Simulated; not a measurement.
# Ir2Li2Sn8, PBE: a self-consistent calculation at fixed positions

Program: an electronic-structure code (development build), plane waves with its own PAW datasets. The cell is strained, with displaced atoms. It was generated, and needn't be a real material.

## Input

Lengths are in Å, energies in eV and positions fractional. Keys for the starting density, mixing and convergence are left out.

```yaml
crystal:
  lattice:
    - [0.003507, 6.61849, 0.011251]
    - [6.627023, 0.003507, -0.008322]
    - [3.322428, 3.301314, -5.704444]
  atoms:
    - { symbol: Ir, position: [0.255088, 0.217005, 0.499873] }
    - { symbol: Ir, position: [0.703589, 0.71216, 0.489339] }
    - { symbol: Li, position: [0.007738, 0.008113, 0.989694] }
    - { symbol: Li, position: [0.460226, 0.502176, 0.028637] }
    - { symbol: Sn, position: [0.668974, 0.526138, 0.304755] }
    - { symbol: Sn, position: [0.581264, 0.083659, 0.182563] }
    - { symbol: Sn, position: [0.052836, 0.178142, 0.301948] }
    - { symbol: Sn, position: [0.227026, 0.730077, 0.240926] }
    - { symbol: Sn, position: [0.771063, 0.264619, 0.744764] }
    - { symbol: Sn, position: [0.984504, 0.778958, 0.781108] }
    - { symbol: Sn, position: [0.464372, 0.990998, 0.719864] }
    - { symbol: Sn, position: [0.308043, 0.478602, 0.719192] }
kpoints:
  mp_grid: { grid: [3, 3, 3], shift: [0.5, 0.5, 0.0] }
magnetization:
  spin_polarized: false
scf:
  occupations: { method: fermi_dirac }
  lower_state_search: "off"
hamiltonian:
  pseudopotentials: { kind: paw }
  xc: pbe
basis:
  ecutwfc: 420
```

## Result

- Free energy: -72472.6413 eV per cell, -6039.3868 eV per atom (its zero depends on the PAW datasets)
- Energy extrapolated to zero smearing: -72472.5685 eV per cell
- Valence electrons: 152
- k-points at the start of the run: 14
- Spin: not polarised

Electrons near each atom are the smooth valence density's integral over a sphere (radii in Å: Ir 1.40, Li 1.40, Sn 1.40). The spheres may overlap, only waves up to 11 Å⁻¹ are summed, and the values aren't ionic charges.

| Atom | Electrons |
|---|---|
| Ir 1 | 16.17 |
| Ir 2 | 16.22 |
| Li 3 | 2.97 |
| Li 4 | 2.93 |
| Sn 5 | 12.62 |
| Sn 6 | 12.38 |
| Sn 7 | 12.33 |
| Sn 8 | 12.22 |
| Sn 9 | 12.39 |
| Sn 10 | 12.28 |
| Sn 11 | 12.37 |
| Sn 12 | 12.46 |

Long-wave Fourier components of the smooth valence density, as its integral over the cell times exp(-iG·r), in electrons:

| h k l | d, Å | Re | Im |
|---|---|---|---|
| 0 1 1 | 5.737 | 7.55 | 3.99 |
| 1 0 0 | 5.734 | -10.2 | -1.60 |
| 0 1 0 | 5.724 | 2.92 | -4.09 |
| 1 0 1 | 5.717 | 5.27 | 2.85 |
| 0 0 1 | 5.706 | -29.0 | 0.43 |
| 1 1 1 | 4.686 | 3.13 | 15.3 |
| 1 -1 0 | 4.681 | 10.6 | -5.29 |
| 1 -1 -1 | 3.626 | -27.0 | 6.35 |
| 1 1 0 | 3.622 | -6.03 | -1.55 |
| 1 1 2 | 3.620 | -12.9 | -8.35 |
| 1 -1 1 | 3.611 | -24.7 | -6.47 |
| 0 2 1 | 3.313 | -7.39 | 11.5 |
| 2 0 1 | 3.309 | -9.04 | 9.34 |
| 1 0 -1 | 3.303 | 2.42 | 0.50 |

This state isn't known to be the ground state.
